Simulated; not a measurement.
# NVCa3, a composed functional: a self-consistent calculation at fixed positions

Program: an electronic-structure code (development build), plane waves with its own PAW datasets. The cell is a known structure type with other elements put in, at an estimated volume. It was generated, and needn't be a real material.

## Input

Lengths are in Å, energies in eV and positions fractional. Keys for the starting density, mixing and convergence are left out.

```yaml
crystal:
  lattice:
    - [4.693231, 0.0, 0.0]
    - [0.0, 4.693231, 0.0]
    - [0.0, 0.0, 4.693231]
  atoms:
    - { symbol: "N", position: [0.5, 0.5, 0.5] }
    - { symbol: V, position: [0.0, 0.0, 0.0] }
    - { symbol: Ca, position: [0.0, 0.5, 0.5] }
    - { symbol: Ca, position: [0.5, 0.0, 0.5] }
    - { symbol: Ca, position: [0.5, 0.5, 0.0] }
kpoints:
  mp_grid: { grid: [2, 2, 2], shift: [0, 0, 0] }
magnetization:
  spin_polarized: false
scf:
  occupations: { method: cold, width: 0.0382 }
hamiltonian:
  pseudopotentials: { kind: paw }
  xc:
    exchange: pbe
    correlation: pbe
    exx: { coeff: 0.142, omega: 0.331 }
basis:
  ecutwfc: 420
```

## Result

The hybrid ran on the mesh above. Its free energy and density were then corrected to a 4×4×4 mesh, by adding the change that a PBE run showed between the two meshes.

- Free energy: -8744.8363 eV per cell, -1748.9673 eV per atom (its zero depends on the PAW datasets)
- Valence electrons: 48
- k-points at the start of the run: 4
- Spin: not polarised

Electrons near each atom are the smooth valence density's integral over a sphere (radii in Å: N 1.02, V 1.40, Ca 1.40). The spheres may overlap, only waves up to 11 Å⁻¹ are summed, and the values aren't ionic charges.

| Atom | Electrons |
|---|---|
| N 1 | 4.83 |
| V 2 | 11.77 |
| Ca 3 | 8.68 |
| Ca 4 | 8.68 |
| Ca 5 | 8.68 |

Long-wave Fourier components of the smooth valence density, as its integral over the cell times exp(-iG·r), in electrons:

| h k l | d, Å | Re | Im |
|---|---|---|---|
| 0 0 1 | 4.693 | -1.50 | 0.00 |
| 0 1 0 | 4.693 | -1.50 | 0.00 |
| 1 0 0 | 4.693 | -1.50 | 0.00 |
| 0 1 1 | 3.319 | 6.63 | 0.00 |
| 0 1 -1 | 3.319 | 6.63 | 0.00 |
| 1 0 1 | 3.319 | 6.63 | 0.00 |
| 1 0 -1 | 3.319 | 6.63 | 0.00 |
| 1 1 0 | 3.319 | 6.63 | 0.00 |
| 1 -1 0 | 3.319 | 6.63 | 0.00 |
| 1 1 1 | 2.710 | 19.8 | 0.00 |
| 1 1 -1 | 2.710 | 19.8 | 0.00 |
| 1 -1 1 | 2.710 | 19.8 | 0.00 |
| 1 -1 -1 | 2.710 | 19.8 | 0.00 |
| 0 0 2 | 2.347 | 23.0 | 0.00 |

A later search on this cell and these settings reached a state 48 meV per atom lower, so the state above isn't the ground state.
